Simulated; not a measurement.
# F4W2, r2SCAN: a self-consistent calculation at fixed positions

Program: an electronic-structure code (development build), plane waves with its own PAW datasets. The cell is a known structure type with other elements put in, at an estimated volume. It was generated, and needn't be a real material.

## Input

Lengths are in Å, energies in eV and positions fractional. Keys for the starting density, mixing and convergence are left out.

```yaml
crystal:
  lattice:
    - [4.9629297, 0.0, 0.0]
    - [0.0, 4.9629297, 0.0]
    - [0.0, 0.0, 3.34271877]
  atoms:
    - { symbol: F, position: [0.305, 0.305, 0.0] }
    - { symbol: F, position: [0.195, 0.805, 0.5] }
    - { symbol: F, position: [0.695, 0.695, 0.0] }
    - { symbol: F, position: [0.805, 0.195, 0.5] }
    - { symbol: W, position: [0.0, 0.0, 0.0] }
    - { symbol: W, position: [0.5, 0.5, 0.5] }
kpoints:
  mp_grid: { grid: [4, 4, 5], shift: [0.5, 0.5, 0.5] }
magnetization:
  spin_polarized: false
scf:
  occupations: { method: fermi_dirac, width: 0.0255 }
  lower_state_search: "off"
hamiltonian:
  pseudopotentials: { kind: paw }
  xc: r2scan
basis:
  ecutwfc: 500
```

## Result

- Free energy: -24025.5087 eV per cell, -4004.2514 eV per atom (its zero depends on the PAW datasets)
- Energy extrapolated to zero smearing: -24025.4951 eV per cell
- Valence electrons: 56
- k-points at the start of the run: 9
- Spin: not polarised

Electrons near each atom are the smooth valence density's integral over a sphere (radii in Å: F 0.96, W 1.40). The spheres may overlap, only waves up to 11 Å⁻¹ are summed, and the values aren't ionic charges.

| Atom | Electrons |
|---|---|
| F 1 | 6.78 |
| F 2 | 6.78 |
| F 3 | 6.78 |
| F 4 | 6.78 |
| W 5 | 12.36 |
| W 6 | 12.36 |

Long-wave Fourier components of the smooth valence density, as its integral over the cell times exp(-iG·r), in electrons:

| h k l | d, Å | Re | Im |
|---|---|---|---|
| 1 1 0 | 3.509 | 19.7 | 0.00 |
| 1 -1 0 | 3.509 | 19.7 | 0.00 |
| 0 1 1 | 2.772 | 6.50 | 0.00 |
| 0 1 -1 | 2.772 | 6.50 | 0.00 |
| 1 0 1 | 2.772 | 6.50 | 0.00 |
| 1 0 -1 | 2.772 | 6.50 | 0.00 |
| 0 2 0 | 2.482 | -3.20 | 0.00 |
| 2 0 0 | 2.482 | -3.20 | 0.00 |
| 1 1 1 | 2.420 | -16.6 | 0.00 |
| 1 1 -1 | 2.420 | -16.6 | 0.00 |
| 1 -1 1 | 2.420 | 16.6 | 0.00 |
| 1 -1 -1 | 2.420 | 16.6 | 0.00 |
| 1 2 0 | 2.220 | 10.6 | 0.00 |
| 1 -2 0 | 2.220 | -10.6 | 0.00 |

This state isn't known to be the ground state.
